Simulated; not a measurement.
# VRh2Sn, r2SCAN with spin-orbit coupling: a self-consistent calculation at fixed positions

Program: an electronic-structure code (development build), plane waves with its own PAW datasets. The cell matches entry 1522973 of the Crystallography Open Database, at 1.012 times its volume per atom.

## Input

Lengths are in Å, energies in eV and positions fractional. Keys for the starting density, mixing and convergence are left out.

```yaml
crystal:
  lattice:
    - [0.0, 3.108834, 3.108834]
    - [3.108834, 0.0, 3.108834]
    - [3.108834, 3.108834, 0.0]
  atoms:
    - { symbol: V, position: [0.5, 0.5, 0.5], spin: 2, spin_axis: [0.83665, -0.40375, -0.37014] }
    - { symbol: Rh, position: [0.25, 0.25, 0.25], spin: 1, spin_axis: [0.83665, -0.40375, -0.37014] }
    - { symbol: Rh, position: [0.75, 0.75, 0.75], spin: 1, spin_axis: [0.83665, -0.40375, -0.37014] }
    - { symbol: Sn, position: [0.0, 0.0, 0.0] }
kpoints:
  mp_grid: { grid: [5, 5, 5], shift: [0.0, 0.0, 0.0] }
magnetization:
  noncollinear: true
  spin_orbit: true
scf:
  occupations: { method: fermi_dirac, width: 0.0191 }
hamiltonian:
  pseudopotentials: { kind: paw_fr }
  xc: r2scan
basis:
  ecutwfc: 500
```

## Result

- Free energy: -21763.1404 eV per cell, -5440.7851 eV per atom (its zero depends on the PAW datasets)
- Energy extrapolated to zero smearing: -21763.1395 eV per cell
- Valence electrons: 61
- k-points at the start of the run: 63
- Spin: spinor wavefunctions
- Total spin moment of the cell: about (2.4, -1.1, -1.0) μB

Electrons near each atom are the smooth valence density's integral over a sphere (radii in Å: V 1.40, Rh 1.40, Sn 1.40). The spheres may overlap, only waves up to 11 Å⁻¹ are summed, and the values aren't ionic charges. The spin moments are the program's own, under a smooth weight round each atom that overlaps its neighbours', so an atom can show some of a neighbour's spin and they needn't add up to the total.

| Atom | Electrons | Spin moment (x, y, z), μB |
|---|---|---|
| V 1 | 12.21 | 1.44, -0.69, -0.64 |
| Rh 2 | 16.47 | 0.32, -0.15, -0.14 |
| Rh 3 | 16.47 | 0.32, -0.15, -0.14 |
| Sn 4 | 12.58 | 0.00, 0.00, 0.00 |

Long-wave Fourier components of the smooth valence density, as the integral over the cell of the density times exp(-iG·r), in electrons:

| h k l | d, Å | Re | Im |
|---|---|---|---|
| 0 1 1 | 3.109 | -5.17 | 0.00 |
| 1 0 1 | 3.109 | -5.17 | 0.00 |
| 1 1 0 | 3.109 | -5.17 | 0.00 |
| 1 2 1 | 2.198 | 27.5 | 0.00 |
| 2 1 1 | 2.198 | 27.5 | 0.00 |
| 0 1 -1 | 2.198 | 27.5 | 0.00 |
| 1 0 -1 | 2.198 | 27.5 | 0.00 |
| 1 1 2 | 2.198 | 27.5 | 0.00 |
| 1 -1 0 | 2.198 | 27.5 | 0.00 |
| 0 1 2 | 1.875 | -0.53 | 0.00 |
| 0 2 1 | 1.875 | -0.53 | 0.00 |
| 1 0 2 | 1.875 | -0.53 | 0.00 |
| 1 2 2 | 1.875 | -0.53 | 0.00 |
| 1 -1 1 | 1.875 | -0.53 | 0.00 |

This state isn't known to be the ground state.
